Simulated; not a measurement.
# La2Pd2Ge2, r2SCAN: a self-consistent calculation at fixed positions

Program: an electronic-structure code (development build), plane waves with its own PAW datasets. The cell is a known structure type with other elements put in, then strained and with its atoms displaced. It was generated, and needn't be a real material.

## Input

Lengths are in Å, energies in eV and positions fractional. Keys for the starting density, mixing and convergence are left out.

```yaml
crystal:
  lattice:
    - [4.457688, -0.011276, 0.017657]
    - [-2.23861, 3.760648, 0.015965]
    - [0.032292, 0.052359, 7.8084]
  atoms:
    - { symbol: La, position: [0.015585, 0.016562, 0.023198] }
    - { symbol: La, position: [0.000354, 0.006725, 0.523634] }
    - { symbol: Pd, position: [0.38109, 0.696104, 0.254203] }
    - { symbol: Pd, position: [0.674764, 0.322245, 0.764198] }
    - { symbol: Ge, position: [0.337728, 0.686373, 0.771908] }
    - { symbol: Ge, position: [0.658728, 0.331117, 0.272867] }
kpoints:
  mp_grid: { grid: [5, 5, 3], shift: [0.5, 0.5, 0.0] }
magnetization:
  spin_polarized: false
scf:
  occupations: { method: fermi_dirac }
  lower_state_search: "off"
hamiltonian:
  pseudopotentials: { kind: paw }
  xc: r2scan
basis:
  ecutwfc: 500
```

## Result

- Free energy: -35112.2633 eV per cell, -5852.0439 eV per atom (its zero depends on the PAW datasets)
- Energy extrapolated to zero smearing: -35112.1725 eV per cell
- Valence electrons: 86
- k-points at the start of the run: 38
- Spin: not polarised

Electrons near each atom are the smooth valence density's integral over a sphere (radii in Å: La 1.40, Pd 1.40, Ge 1.40). The spheres may overlap, only waves up to 11 Å⁻¹ are summed, and the values aren't ionic charges.

| Atom | Electrons |
|---|---|
| La 1 | 8.25 |
| La 2 | 8.24 |
| Pd 3 | 17.49 |
| Pd 4 | 17.49 |
| Ge 5 | 13.22 |
| Ge 6 | 13.23 |

Long-wave Fourier components of the smooth valence density, as its integral over the cell times exp(-iG·r), in electrons:

| h k l | d, Å | Re | Im |
|---|---|---|---|
| 0 0 1 | 7.808 | 0.98 | -0.02 |
| 0 0 2 | 3.904 | -37.7 | 5.98 |
| 1 -1 0 | 3.842 | -14.0 | 1.13 |
| 1 0 0 | 3.824 | -16.8 | 2.21 |
| 0 1 0 | 3.755 | -9.02 | 0.32 |
| 1 0 1 | 3.453 | -2.93 | 2.11 |
| 1 -1 1 | 3.447 | 3.79 | -2.65 |
| 1 -1 -1 | 3.447 | -5.13 | 4.88 |
| 1 0 -1 | 3.416 | 2.44 | -5.50 |
| 0 1 1 | 3.401 | 4.76 | 0.68 |
| 0 1 -1 | 3.366 | -5.16 | 1.30 |
| 1 0 2 | 2.751 | 27.2 | -8.32 |
| 1 -1 2 | 2.739 | 27.6 | -6.68 |
| 1 -1 -2 | 2.738 | 25.0 | 5.31 |

This state isn't known to be the ground state.
